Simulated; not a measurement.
# Sr4MgPdAl6, PBE: a self-consistent calculation at fixed positions

Program: an electronic-structure code (development build), plane waves with its own PAW datasets. The cell is a crystal's, with a point defect. It was generated, and needn't be a real material.

## Input

Lengths are in Å, energies in eV and positions fractional. Keys for the starting density, mixing and convergence are left out.

```yaml
crystal:
  lattice:
    - [6.35691, 0.005473, -0.003472]
    - [-3.173715, 5.503634, 0.002469]
    - [-0.005527, 0.001348, 10.148139]
  atoms:
    - { symbol: Sr, position: [0.282698, 0.649519, 0.05129] }
    - { symbol: Sr, position: [0.705276, 0.338598, 0.582765] }
    - { symbol: Sr, position: [0.304531, 0.649605, 0.440996] }
    - { symbol: Sr, position: [0.690292, 0.326436, 0.932576] }
    - { symbol: Mg, position: [0.977368, 0.016269, 0.986318] }
    - { symbol: Pd, position: [0.980992, 0.033727, 0.494401] }
    - { symbol: Al, position: [0.823696, 0.668769, 0.244437] }
    - { symbol: Al, position: [0.17553, 0.824354, 0.750936] }
    - { symbol: Al, position: [0.360649, 0.175048, 0.250496] }
    - { symbol: Al, position: [0.146629, 0.336328, 0.754056] }
    - { symbol: Al, position: [0.856824, 0.165316, 0.231817] }
    - { symbol: Al, position: [0.651702, 0.800629, 0.755502] }
kpoints:
  mp_grid: { grid: [3, 3, 2], shift: [0.0, 0.0, 0.5] }
magnetization:
  spin_polarized: false
scf:
  occupations: { method: gaussian, width: 0.2546 }
  lower_state_search: "off"
hamiltonian:
  pseudopotentials: { kind: paw }
  xc: pbe
basis:
  ecutwfc: 420
```

## Result

- Free energy: -26299.2775 eV per cell, -2191.6065 eV per atom (its zero depends on the PAW datasets)
- Energy extrapolated to zero smearing: -26299.0855 eV per cell
- Valence electrons: 86
- k-points at the start of the run: 9
- Spin: not polarised

Electrons near each atom are the smooth valence density's integral over a sphere (radii in Å: Sr 1.40, Mg 1.40, Pd 1.40, Al 1.40). The spheres may overlap, only waves up to 11 Å⁻¹ are summed, and the values aren't ionic charges.

| Atom | Electrons |
|---|---|
| Sr 1 | 8.03 |
| Sr 2 | 8.01 |
| Sr 3 | 7.98 |
| Sr 4 | 8.05 |
| Mg 5 | 8.87 |
| Pd 6 | 16.98 |
| Al 7 | 1.71 |
| Al 8 | 1.76 |
| Al 9 | 1.69 |
| Al 10 | 1.79 |
| Al 11 | 1.75 |
| Al 12 | 1.74 |

Long-wave Fourier components of the smooth valence density, as its integral over the cell times exp(-iG·r), in electrons:

| h k l | d, Å | Re | Im |
|---|---|---|---|
| 0 0 1 | 10.148 | -6.62 | 2.36 |
| 1 0 0 | 5.510 | 17.2 | 2.99 |
| 0 1 0 | 5.506 | 9.16 | -4.96 |
| 1 -1 0 | 5.501 | 5.99 | 8.06 |
| 0 0 2 | 5.074 | 33.0 | 2.01 |
| 1 0 -1 | 4.844 | 1.31 | -0.23 |
| 1 0 1 | 4.840 | -14.0 | -1.07 |
| 0 1 1 | 4.840 | 0.04 | 1.31 |
| 0 1 -1 | 4.839 | -12.4 | 2.37 |
| 1 -1 -1 | 4.839 | -12.7 | -1.95 |
| 1 -1 1 | 4.834 | -1.46 | -4.93 |
| 1 0 -2 | 3.734 | 14.6 | -0.72 |
| 0 1 2 | 3.732 | 11.1 | 0.06 |
| 1 -1 -2 | 3.732 | 11.0 | 5.13 |

This state isn't known to be the ground state.
